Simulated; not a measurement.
# C4La2B4, a composed functional: a self-consistent calculation at fixed positions

Program: an electronic-structure code (development build), plane waves with its own PAW datasets. The cell is a slab in vacuum. It was generated, and needn't be a real material.

## Input

Lengths are in Å, energies in eV and positions fractional. Keys for the starting density, mixing and convergence are left out.

```yaml
crystal:
  lattice:
    - [3.963878, 0.0, 0.0]
    - [0.182916, 7.922378, 0.0]
    - [0.0, 0.0, 20.16635343]
  atoms:
    - { symbol: C, position: [0.510404, 0.245775, 0.45343785] }
    - { symbol: C, position: [0.850348, 0.754686, 0.51493199] }
    - { symbol: C, position: [0.512964, 0.247439, 0.57850585] }
    - { symbol: C, position: [0.176137, 0.746442, 0.51457818] }
    - { symbol: La, position: [0.993763, 0.001784, 0.42149415] }
    - { symbol: La, position: [0.029018, 0.49797, 0.42498336] }
    - { symbol: B, position: [0.226665, 0.247669, 0.52010612] }
    - { symbol: B, position: [0.510636, 0.742903, 0.46559328] }
    - { symbol: B, position: [0.791854, 0.240157, 0.51603513] }
    - { symbol: B, position: [0.511954, 0.74798, 0.56686316] }
kpoints:
  mp_grid: { grid: [5, 3, 1], shift: [0.5, 0.0, 0.0] }
magnetization:
  spin_polarized: false
scf:
  occupations: { method: fermi_dirac }
  lower_state_search: "off"
hamiltonian:
  pseudopotentials: { kind: paw }
  xc: { exchange: rpbe, correlation: lda }
efield:
  axis: 3
  dipole_correction: true
basis:
  ecutwfc: 420
```

## Result

- Free energy: -14316.8232 eV per cell, -1431.6823 eV per atom (its zero depends on the PAW datasets)
- Energy extrapolated to zero smearing: -14316.7112 eV per cell
- Valence electrons: 50
- k-points at the start of the run: 8
- Spin: not polarised

Electrons near each atom are the smooth valence density's integral over a sphere (radii in Å: C 1.06, La 1.40, B 1.15). The spheres may overlap, only waves up to 11 Å⁻¹ are summed, and the values aren't ionic charges.

| Atom | Electrons |
|---|---|
| C 1 | 3.77 |
| C 2 | 4.47 |
| C 3 | 3.55 |
| C 4 | 4.49 |
| La 5 | 8.21 |
| La 6 | 8.22 |
| B 7 | 3.19 |
| B 8 | 3.12 |
| B 9 | 3.22 |
| B 10 | 2.68 |

Long-wave Fourier components of the smooth valence density, as its integral over the cell times exp(-iG·r), in electrons:

| h k l | d, Å | Re | Im |
|---|---|---|---|
| 0 0 1 | 20.166 | -45.5 | -7.05 |
| 0 0 2 | 10.083 | 33.8 | 11.4 |
| 0 1 0 | 7.922 | 0.23 | -0.41 |
| 0 1 1 | 7.374 | -0.09 | -0.07 |
| 0 1 -1 | 7.374 | -0.18 | 0.20 |
| 0 0 3 | 6.722 | -19.4 | -12.0 |
| 0 1 2 | 6.229 | -0.02 | 1.02 |
| 0 1 -2 | 6.229 | -0.18 | 0.74 |
| 0 1 3 | 5.126 | -0.14 | -2.07 |
| 0 1 -3 | 5.126 | 0.77 | -2.12 |
| 0 0 4 | 5.042 | 6.29 | 9.45 |
| 0 1 4 | 4.253 | 0.62 | 2.91 |
| 0 1 -4 | 4.253 | -1.42 | 3.49 |
| 0 0 5 | 4.033 | 2.63 | -5.19 |

This state isn't known to be the ground state.
